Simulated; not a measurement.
# Bi8Pt4, r2SCAN: a self-consistent calculation at fixed positions

Program: an electronic-structure code (development build), plane waves with its own PAW datasets. The cell is a crystal's, with a point defect. It was generated, and needn't be a real material.

## Input

Lengths are in Å, energies in eV and positions fractional. Keys for the starting density, mixing and convergence are left out.

```yaml
crystal:
  lattice:
    - [6.748386, -0.03604, -0.001319]
    - [-0.03604, 6.837349, -0.015811]
    - [-0.001319, -0.015811, 6.740861]
  atoms:
    - { symbol: Bi, position: [0.983935, 0.996238, 0.989181] }
    - { symbol: Pt, position: [0.507424, 0.000666, 0.516213] }
    - { symbol: Pt, position: [0.482223, 0.535217, 0.968813] }
    - { symbol: Pt, position: [0.98231, 0.525867, 0.498732] }
    - { symbol: Bi, position: [0.363482, 0.384198, 0.358976] }
    - { symbol: Pt, position: [0.117333, 0.641523, 0.867577] }
    - { symbol: Bi, position: [0.854865, 0.128862, 0.633991] }
    - { symbol: Bi, position: [0.656987, 0.876936, 0.134763] }
    - { symbol: Bi, position: [0.633683, 0.650696, 0.629717] }
    - { symbol: Bi, position: [0.849396, 0.38678, 0.114957] }
    - { symbol: Bi, position: [0.10986, 0.882931, 0.357573] }
    - { symbol: Bi, position: [0.355065, 0.121734, 0.892427] }
kpoints:
  mp_grid: { grid: [3, 3, 3], shift: [0.0, 0.0, 0.0] }
magnetization:
  spin_polarized: false
scf:
  occupations: { method: fermi_dirac }
  lower_state_search: "off"
hamiltonian:
  pseudopotentials: { kind: paw }
  xc: r2scan
basis:
  ecutwfc: 500
```

## Result

- Free energy: -149431.8494 eV per cell, -12452.6541 eV per atom (its zero depends on the PAW datasets)
- Energy extrapolated to zero smearing: -149431.7416 eV per cell
- Valence electrons: 192
- k-points at the start of the run: 14
- Spin: not polarised

Electrons near each atom are the smooth valence density's integral over a sphere (radii in Å: Bi 1.40, Pt 1.40). The spheres may overlap, only waves up to 11 Å⁻¹ are summed, and the values aren't ionic charges.

| Atom | Electrons |
|---|---|
| Bi 1 | 13.34 |
| Pt 2 | 17.05 |
| Pt 3 | 17.01 |
| Pt 4 | 16.99 |
| Bi 5 | 12.78 |
| Pt 6 | 16.87 |
| Bi 7 | 12.98 |
| Bi 8 | 13.01 |
| Bi 9 | 12.94 |
| Bi 10 | 12.79 |
| Bi 11 | 12.91 |
| Bi 12 | 12.87 |

Long-wave Fourier components of the smooth valence density, as the integral over the cell of the density times exp(-iG·r), in electrons:

| h k l | d, Å | Re | Im |
|---|---|---|---|
| 0 1 0 | 6.837 | -2.88 | 11.9 |
| 1 0 0 | 6.748 | 1.92 | 3.99 |
| 0 0 1 | 6.741 | 1.89 | 6.36 |
| 1 -1 0 | 4.828 | -3.47 | -0.02 |
| 0 1 -1 | 4.811 | -0.83 | 3.10 |
| 0 1 1 | 4.789 | -7.95 | 0.04 |
| 1 1 0 | 4.777 | -4.00 | 7.38 |
| 1 0 -1 | 4.770 | -1.72 | -4.00 |
| 1 0 1 | 4.768 | 0.57 | -6.15 |
| 1 -1 1 | 3.931 | 18.9 | -3.12 |
| 1 -1 -1 | 3.920 | 23.5 | 6.63 |
| 1 1 -1 | 3.904 | 24.2 | -1.69 |
| 1 1 1 | 3.891 | 25.6 | 0.94 |
| 0 2 0 | 3.418 | 41.7 | -11.4 |

This state isn't known to be the ground state.
